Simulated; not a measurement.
# SbF6Na, a composed functional: a self-consistent calculation at fixed positions

Program: an electronic-structure code (development build), plane waves with its own PAW datasets. The cell is strained, with displaced atoms. It was generated, and needn't be a real material.

## Input

Lengths are in Å, energies in eV and positions fractional. Keys for the starting density, mixing and convergence are left out.

```yaml
crystal:
  lattice:
    - [0.110359, 4.142663, 4.149416]
    - [4.272652, 0.021855, 4.23792]
    - [4.22212, 4.180635, 0.072387]
  atoms:
    - { symbol: Sb, position: [0.971946, 0.01901, 0.999783] }
    - { symbol: F, position: [0.794065, 0.198312, 0.19643] }
    - { symbol: F, position: [0.260903, 0.775632, 0.169637] }
    - { symbol: F, position: [0.215558, 0.781951, 0.766439] }
    - { symbol: F, position: [0.789295, 0.215913, 0.79276] }
    - { symbol: F, position: [0.204729, 0.212598, 0.796861] }
    - { symbol: F, position: [0.781365, 0.780829, 0.229593] }
    - { symbol: Na, position: [0.510946, 0.496615, 0.510591] }
kpoints:
  mp_grid: { grid: [4, 4, 4], shift: [0.5, 0.5, 0.5] }
magnetization:
  spin_polarized: false
scf:
  occupations: { method: cold, width: 0.2752 }
  lower_state_search: "off"
hamiltonian:
  pseudopotentials: { kind: paw }
  xc: { exchange: r2scan, correlation: pbesol }
basis:
  ecutwfc: 500
```

## Result

- Free energy: -12867.0700 eV per cell, -1608.3837 eV per atom (its zero depends on the PAW datasets)
- Energy extrapolated to zero smearing: -12867.0700 eV per cell
- Valence electrons: 66
- k-points at the start of the run: 32
- Spin: not polarised

Electrons near each atom are the smooth valence density's integral over a sphere (radii in Å: Sb 1.40, F 0.96, Na 1.40). The spheres may overlap, only waves up to 11 Å⁻¹ are summed, and the values aren't ionic charges.

| Atom | Electrons |
|---|---|
| Sb 1 | 16.79 |
| F 2 | 7.09 |
| F 3 | 6.80 |
| F 4 | 6.79 |
| F 5 | 7.04 |
| F 6 | 6.90 |
| F 7 | 6.88 |
| Na 8 | 8.22 |

Long-wave Fourier components of the smooth valence density, as its integral over the cell times exp(-iG·r), in electrons:

| h k l | d, Å | Re | Im |
|---|---|---|---|
| 1 1 1 | 4.889 | 13.6 | 1.86 |
| 0 1 0 | 4.855 | 12.1 | -0.98 |
| 0 0 1 | 4.778 | 14.0 | 1.24 |
| 1 0 0 | 4.720 | 10.8 | 2.11 |
| 0 1 1 | 4.189 | 31.7 | -2.54 |
| 1 1 0 | 4.155 | 31.5 | -1.73 |
| 1 0 1 | 4.150 | 31.5 | 1.88 |
| 1 2 1 | 3.009 | 6.85 | -3.08 |
| 1 1 2 | 2.970 | 7.97 | -5.32 |
| 0 1 -1 | 2.943 | 6.91 | -1.25 |
| 2 1 1 | 2.930 | 5.94 | 3.56 |
| 1 -1 0 | 2.927 | 5.78 | 4.97 |
| 1 0 -1 | 2.895 | 5.61 | -1.17 |
| 1 2 2 | 2.559 | 2.35 | -1.19 |

This state isn't known to be the ground state.
